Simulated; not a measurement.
# F4S4Hg6, a composed functional: a self-consistent calculation at fixed positions

Program: an electronic-structure code (development build), plane waves with its own PAW datasets. The cell matches entry 1528807 of the Crystallography Open Database, at 0.972 times its volume per atom.

## Input

Lengths are in Å, energies in eV and positions fractional. Keys for the starting density, mixing and convergence are left out.

```yaml
crystal:
  lattice:
    - [-4.030946, 4.030946, 4.030946]
    - [4.030946, -4.030946, 4.030946]
    - [4.030946, 4.030946, -4.030946]
  atoms:
    - { symbol: F, position: [0.08, 0.08, 0.08] }
    - { symbol: F, position: [0.5, 0.0, 0.42] }
    - { symbol: F, position: [0.42, 0.5, 0.0] }
    - { symbol: F, position: [0.0, 0.42, 0.5] }
    - { symbol: S, position: [0.576, 0.576, 0.576] }
    - { symbol: S, position: [0.5, 0.0, 0.924] }
    - { symbol: S, position: [0.924, 0.5, 0.0] }
    - { symbol: S, position: [0.0, 0.924, 0.5] }
    - { symbol: Hg, position: [0.25, 0.578, 0.328] }
    - { symbol: Hg, position: [0.75, 0.922, 0.172] }
    - { symbol: Hg, position: [0.328, 0.25, 0.578] }
    - { symbol: Hg, position: [0.172, 0.75, 0.922] }
    - { symbol: Hg, position: [0.578, 0.328, 0.25] }
    - { symbol: Hg, position: [0.922, 0.172, 0.75] }
kpoints:
  mp_grid: { grid: [3, 3, 3], shift: [0.5, 0.5, 0.5] }
magnetization:
  spin_polarized: false
scf:
  occupations: { method: fermi_dirac }
  lower_state_search: "off"
hamiltonian:
  pseudopotentials: { kind: paw }
  xc: { exchange: r2scan, correlation: pbesol }
basis:
  ecutwfc: 500
```

## Result

- Free energy: -89932.7794 eV per cell, -6423.7700 eV per atom (its zero depends on the PAW datasets)
- Energy extrapolated to zero smearing: -89932.7794 eV per cell
- Valence electrons: 172
- k-points at the start of the run: 4
- Spin: not polarised

Electrons near each atom are the smooth valence density's integral over a sphere (radii in Å: F 0.96, S 1.32, Hg 1.40). The spheres may overlap, only waves up to 11 Å⁻¹ are summed, and the values aren't ionic charges.

| Atom | Electrons |
|---|---|
| F 1 | 6.69 |
| F 2 | 6.69 |
| F 3 | 6.69 |
| F 4 | 6.69 |
| S 5 | 5.51 |
| S 6 | 5.51 |
| S 7 | 5.51 |
| S 8 | 5.51 |
| Hg 9 | 18.59 |
| Hg 10 | 18.59 |
| Hg 11 | 18.59 |
| Hg 12 | 18.59 |
| Hg 13 | 18.59 |
| Hg 14 | 18.59 |

Long-wave Fourier components of the smooth valence density, as its integral over the cell times exp(-iG·r), in electrons:

| h k l | d, Å | Re | Im |
|---|---|---|---|
| 0 0 1 | 5.701 | 0.00 | -16.2 |
| 0 1 0 | 5.701 | 0.00 | -16.2 |
| 0 1 -1 | 5.701 | 0.00 | 16.2 |
| 1 0 0 | 5.701 | 0.00 | -16.2 |
| 1 0 -1 | 5.701 | 0.00 | -16.2 |
| 1 -1 0 | 5.701 | 0.00 | 16.2 |
| 1 1 -1 | 4.031 | -8.42 | 0.00 |
| 1 -1 1 | 4.031 | -8.42 | 0.00 |
| 1 -1 -1 | 4.031 | -8.42 | 0.00 |
| 0 1 1 | 3.291 | 18.2 | 28.9 |
| 0 1 -2 | 3.291 | 18.2 | 28.9 |
| 0 2 -1 | 3.291 | -18.2 | 28.9 |
| 1 0 1 | 3.291 | 18.2 | 28.9 |
| 1 0 -2 | 3.291 | -18.2 | -28.9 |

This state isn't known to be the ground state.
